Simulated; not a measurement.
# Pt2LaGe2, HSE06: a self-consistent calculation at fixed positions

Program: an electronic-structure code (development build), plane waves with its own PAW datasets. The cell is a known structure type with other elements put in, at an estimated volume. It was generated, and needn't be a real material.

## Input

Lengths are in Å, energies in eV and positions fractional. Keys for the starting density, mixing and convergence are left out.

```yaml
crystal:
  lattice:
    - [0.0, 4.297828, 0.0]
    - [4.297828, 0.0, 0.0]
    - [2.148914, 2.148914, -5.077275]
  atoms:
    - { symbol: Pt, position: [0.75, 0.25, 0.5] }
    - { symbol: Pt, position: [0.25, 0.75, 0.5] }
    - { symbol: La, position: [0.0, 0.0, 0.0] }
    - { symbol: Ge, position: [0.375, 0.375, 0.25] }
    - { symbol: Ge, position: [0.625, 0.625, 0.75] }
kpoints:
  mp_grid: { grid: [3, 3, 2], shift: [0, 0, 0] }
magnetization:
  spin_polarized: false
scf:
  occupations: { method: gaussian, width: 0.0483 }
hamiltonian:
  pseudopotentials: { kind: paw }
  xc: hse06
basis:
  ecutwfc: 420
```

## Result

The hybrid ran on the mesh above. Its free energy and density were then corrected to a 5×5×4 mesh, by adding the change that a PBE run showed between the two meshes.

- Free energy: -39901.4987 eV per cell, -7980.2997 eV per atom (its zero depends on the PAW datasets)
- Valence electrons: 75
- k-points at the start of the run: 8
- Spin: not polarised

Electrons near each atom are the smooth valence density's integral over a sphere (radii in Å: Pt 1.40, La 1.40, Ge 1.40). The spheres may overlap, only waves up to 11 Å⁻¹ are summed, and the values aren't ionic charges.

| Atom | Electrons |
|---|---|
| Pt 1 | 17.25 |
| Pt 2 | 17.25 |
| La 3 | 8.19 |
| Ge 4 | 13.35 |
| Ge 5 | 13.35 |

Long-wave Fourier components of the smooth valence density, as its integral over the cell times exp(-iG·r), in electrons:

| h k l | d, Å | Re | Im |
|---|---|---|---|
| 0 0 1 | 5.077 | -22.5 | 0.00 |
| 0 1 0 | 3.958 | -9.78 | 0.00 |
| 0 1 1 | 3.958 | -9.79 | 0.00 |
| 1 0 0 | 3.958 | -9.78 | 0.00 |
| 1 0 1 | 3.958 | -9.79 | 0.00 |
| 1 1 1 | 3.039 | 1.35 | 0.00 |
| 1 -1 0 | 3.039 | 1.34 | 0.00 |
| 0 1 2 | 2.659 | 15.8 | 0.00 |
| 0 1 -1 | 2.659 | 15.8 | 0.00 |
| 1 0 2 | 2.659 | 15.8 | 0.00 |
| 1 0 -1 | 2.659 | 15.8 | 0.00 |
| 1 1 0 | 2.608 | 21.8 | 0.00 |
| 1 1 2 | 2.608 | 21.8 | 0.00 |
| 1 -1 1 | 2.608 | 21.8 | 0.00 |

This state isn't known to be the ground state.
